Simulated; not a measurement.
# Fe2Se4, PBE: a self-consistent calculation at fixed positions

Program: an electronic-structure code (development build), plane waves with its own PAW datasets. The cell is a known structure type with other elements put in, at an estimated volume. It was generated, and needn't be a real material.

## Input

Lengths are in Å, energies in eV and positions fractional. Keys for the starting density, mixing and convergence are left out.

```yaml
crystal:
  lattice:
    - [3.576301, 0.0, 0.0]
    - [0.0, 4.961665, 0.0]
    - [0.0, 0.0, 5.816484]
  atoms:
    - { symbol: Fe, position: [0.0, 0.0, 0.0] }
    - { symbol: Fe, position: [0.5, 0.5, 0.5] }
    - { symbol: Se, position: [0.0, 0.22, 0.36] }
    - { symbol: Se, position: [0.5, 0.28, 0.86] }
    - { symbol: Se, position: [0.0, 0.78, 0.64] }
    - { symbol: Se, position: [0.5, 0.72, 0.14] }
kpoints:
  mp_grid: { grid: [5, 4, 3], shift: [0.5, 0.5, 0.0] }
magnetization:
  spin_polarized: false
scf:
  occupations: { method: fermi_dirac }
  lower_state_search: "off"
hamiltonian:
  pseudopotentials: { kind: paw }
  xc: pbe
basis:
  ecutwfc: 420
```

## Result

- Free energy: -30839.3323 eV per cell, -5139.8887 eV per atom (its zero depends on the PAW datasets)
- Energy extrapolated to zero smearing: -30839.3074 eV per cell
- Valence electrons: 96
- k-points at the start of the run: 12
- Spin: not polarised

Electrons near each atom are the smooth valence density's integral over a sphere (radii in Å: Fe 1.40, Se 1.40). The spheres may overlap, only waves up to 11 Å⁻¹ are summed, and the values aren't ionic charges.

| Atom | Electrons |
|---|---|
| Fe 1 | 16.12 |
| Fe 2 | 16.12 |
| Se 3 | 15.09 |
| Se 4 | 15.09 |
| Se 5 | 15.09 |
| Se 6 | 15.09 |

Long-wave Fourier components of the smooth valence density, as its integral over the cell times exp(-iG·r), in electrons:

| h k l | d, Å | Re | Im |
|---|---|---|---|
| 0 1 1 | 3.775 | 19.8 | 0.00 |
| 0 1 -1 | 3.775 | 19.8 | 0.00 |
| 1 0 1 | 3.046 | -4.73 | 0.00 |
| 1 0 -1 | 3.046 | -4.73 | 0.00 |
| 0 0 2 | 2.908 | 14.6 | 0.00 |
| 1 1 0 | 2.901 | 30.4 | 0.00 |
| 1 -1 0 | 2.901 | 30.4 | 0.00 |
| 1 1 1 | 2.596 | -29.6 | 0.00 |
| 1 1 -1 | 2.596 | 29.6 | 0.00 |
| 1 -1 1 | 2.596 | 29.6 | 0.00 |
| 1 -1 -1 | 2.596 | -29.6 | 0.00 |
| 0 1 2 | 2.509 | 36.8 | 0.00 |
| 0 1 -2 | 2.509 | -36.8 | 0.00 |
| 0 2 0 | 2.481 | -15.0 | 0.00 |

This state isn't known to be the ground state.
